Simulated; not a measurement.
# I2Li2O4H8, r2SCAN: a self-consistent calculation at fixed positions

Program: an electronic-structure code (development build), plane waves with its own PAW datasets. The cell matches entry 2020958 of the Crystallography Open Database, at 1.020 times its volume per atom.

## Input

Lengths are in Å, energies in eV and positions fractional. Keys for the starting density, mixing and convergence are left out.

```yaml
crystal:
  lattice:
    - [5.49075828, 0.0, 0.0]
    - [2.68918293, 6.34148352, 0.0]
    - [1.13155528, 3.11012093, 6.18746241]
  atoms:
    - { symbol: I, position: [0.25309, 0.13252, 0.22338] }
    - { symbol: I, position: [0.74691, 0.86748, 0.77662] }
    - { symbol: Li, position: [0.297, 0.406, 0.48] }
    - { symbol: Li, position: [0.703, 0.594, 0.52] }
    - { symbol: O, position: [0.985, 0.7067, 0.308] }
    - { symbol: O, position: [0.015, 0.2933, 0.692] }
    - { symbol: O, position: [0.606, 0.4825, 0.3072] }
    - { symbol: O, position: [0.394, 0.5175, 0.6928] }
    - { symbol: H, position: [0.98, 0.71, 0.188] }
    - { symbol: H, position: [0.02, 0.29, 0.812] }
    - { symbol: H, position: [0.06, 0.8, 0.29] }
    - { symbol: H, position: [0.94, 0.2, 0.71] }
    - { symbol: H, position: [0.57, 0.61, 0.19] }
    - { symbol: H, position: [0.43, 0.39, 0.81] }
    - { symbol: H, position: [0.71, 0.38, 0.27] }
    - { symbol: H, position: [0.29, 0.62, 0.73] }
kpoints:
  mp_grid: { grid: [4, 3, 3], shift: [0.0, 0.0, 0.0] }
magnetization:
  spin_polarized: false
scf:
  occupations: { method: tetrahedron }
  lower_state_search: "off"
hamiltonian:
  pseudopotentials: { kind: paw }
  xc: r2scan
basis:
  ecutwfc: 500
```

## Result

- Free energy: -17871.8940 eV per cell, -1116.9934 eV per atom (its zero depends on the PAW datasets)
- Valence electrons: 72
- k-points at the start of the run: 19
- Spin: not polarised

Electrons near each atom are the smooth valence density's integral over a sphere (radii in Å: I 1.40, Li 1.40, O 0.95, H 0.66). The spheres may overlap, only waves up to 11 Å⁻¹ are summed, and the values aren't ionic charges.

| Atom | Electrons |
|---|---|
| I 1 | 15.13 |
| I 2 | 15.13 |
| Li 3 | 3.02 |
| Li 4 | 3.02 |
| O 5 | 6.29 |
| O 6 | 6.29 |
| O 7 | 6.28 |
| O 8 | 6.28 |
| H 9 | 1.47 |
| H 10 | 1.47 |
| H 11 | 1.44 |
| H 12 | 1.44 |
| H 13 | 1.42 |
| H 14 | 1.42 |
| H 15 | 1.46 |
| H 16 | 1.46 |

Long-wave Fourier components of the smooth valence density, as its integral over the cell times exp(-iG·r), in electrons:

| h k l | d, Å | Re | Im |
|---|---|---|---|
| 0 0 1 | 6.188 | -7.47 | 0.00 |
| 0 1 0 | 5.666 | -0.76 | 0.00 |
| 0 1 1 | 5.621 | 1.72 | 0.00 |
| 1 0 0 | 5.053 | 1.55 | 0.00 |
| 1 1 0 | 4.710 | -14.4 | 0.00 |
| 1 1 1 | 4.595 | -16.7 | 0.00 |
| 1 0 -1 | 3.968 | 16.8 | 0.00 |
| 1 0 1 | 3.861 | -16.3 | 0.00 |
| 0 1 -1 | 3.473 | 17.0 | 0.00 |
| 0 1 2 | 3.442 | -16.6 | 0.00 |
| 1 2 1 | 3.334 | 1.02 | 0.00 |
| 1 -1 -1 | 3.257 | 30.4 | 0.00 |
| 1 1 -1 | 3.244 | 6.07 | 0.00 |
| 1 -1 0 | 3.235 | 24.2 | 0.00 |

This state isn't known to be the ground state.
